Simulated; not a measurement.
# PtK2Br5, r2SCAN: a self-consistent calculation at fixed positions

Program: an electronic-structure code (development build), plane waves with its own PAW datasets. The cell is a crystal's, with a point defect. It was generated, and needn't be a real material.

## Input

Lengths are in Å, energies in eV and positions fractional. Keys for the starting density, mixing and convergence are left out.

```yaml
crystal:
  lattice:
    - [0.018583, 5.167511, 5.161209]
    - [5.013812, 0.073677, 5.106115]
    - [5.071705, 5.17031, 0.015784]
  atoms:
    - { symbol: Pt, position: [0.994585, 0.007269, 0.998242] }
    - { symbol: K, position: [0.255989, 0.245937, 0.248627] }
    - { symbol: K, position: [0.746812, 0.754886, 0.746816] }
    - { symbol: Br, position: [0.757746, 0.230723, 0.248648] }
    - { symbol: Br, position: [0.235705, 0.759535, 0.237171] }
    - { symbol: Br, position: [0.236041, 0.754506, 0.77587] }
    - { symbol: Br, position: [0.223657, 0.232014, 0.75884] }
    - { symbol: Br, position: [0.754413, 0.759959, 0.256272] }
kpoints:
  mp_grid: { grid: [3, 3, 3], shift: [0.5, 0.0, 0.5] }
magnetization:
  spin_polarized: false
scf:
  occupations: { method: fermi_dirac }
  lower_state_search: "off"
hamiltonian:
  pseudopotentials: { kind: paw }
  xc: r2scan
basis:
  ecutwfc: 500
```

## Result

- Free energy: -29594.4640 eV per cell, -3699.3080 eV per atom (its zero depends on the PAW datasets)
- Energy extrapolated to zero smearing: -29594.4050 eV per cell
- Valence electrons: 71
- k-points at the start of the run: 14
- Spin: not polarised

Electrons near each atom are the smooth valence density's integral over a sphere (radii in Å: Pt 1.40, K 1.40, Br 1.40). The spheres may overlap, only waves up to 11 Å⁻¹ are summed, and the values aren't ionic charges.

| Atom | Electrons |
|---|---|
| Pt 1 | 17.20 |
| K 2 | 7.79 |
| K 3 | 7.79 |
| Br 4 | 6.19 |
| Br 5 | 6.13 |
| Br 6 | 6.19 |
| Br 7 | 6.23 |
| Br 8 | 6.13 |

Long-wave Fourier components of the smooth valence density, as its integral over the cell times exp(-iG·r), in electrons:

| h k l | d, Å | Re | Im |
|---|---|---|---|
| 1 1 1 | 5.926 | 19.3 | -5.56 |
| 0 0 1 | 5.903 | 16.9 | -5.62 |
| 1 0 0 | 5.897 | 17.4 | -5.02 |
| 0 1 0 | 5.813 | 18.0 | 5.04 |
| 1 0 1 | 5.131 | 16.6 | -0.61 |
| 1 1 0 | 5.125 | 6.17 | -0.15 |
| 0 1 1 | 5.033 | 6.00 | -0.49 |
| 2 1 1 | 3.652 | 20.6 | -1.20 |
| 1 1 2 | 3.621 | 20.2 | 0.28 |
| 1 0 -1 | 3.605 | 12.7 | -1.58 |
| 0 1 -1 | 3.601 | 20.1 | -0.02 |
| 1 2 1 | 3.577 | 12.9 | -1.19 |
| 1 -1 0 | 3.566 | 20.0 | 0.90 |
| 2 1 2 | 3.111 | 12.1 | 3.61 |

This state isn't known to be the ground state.
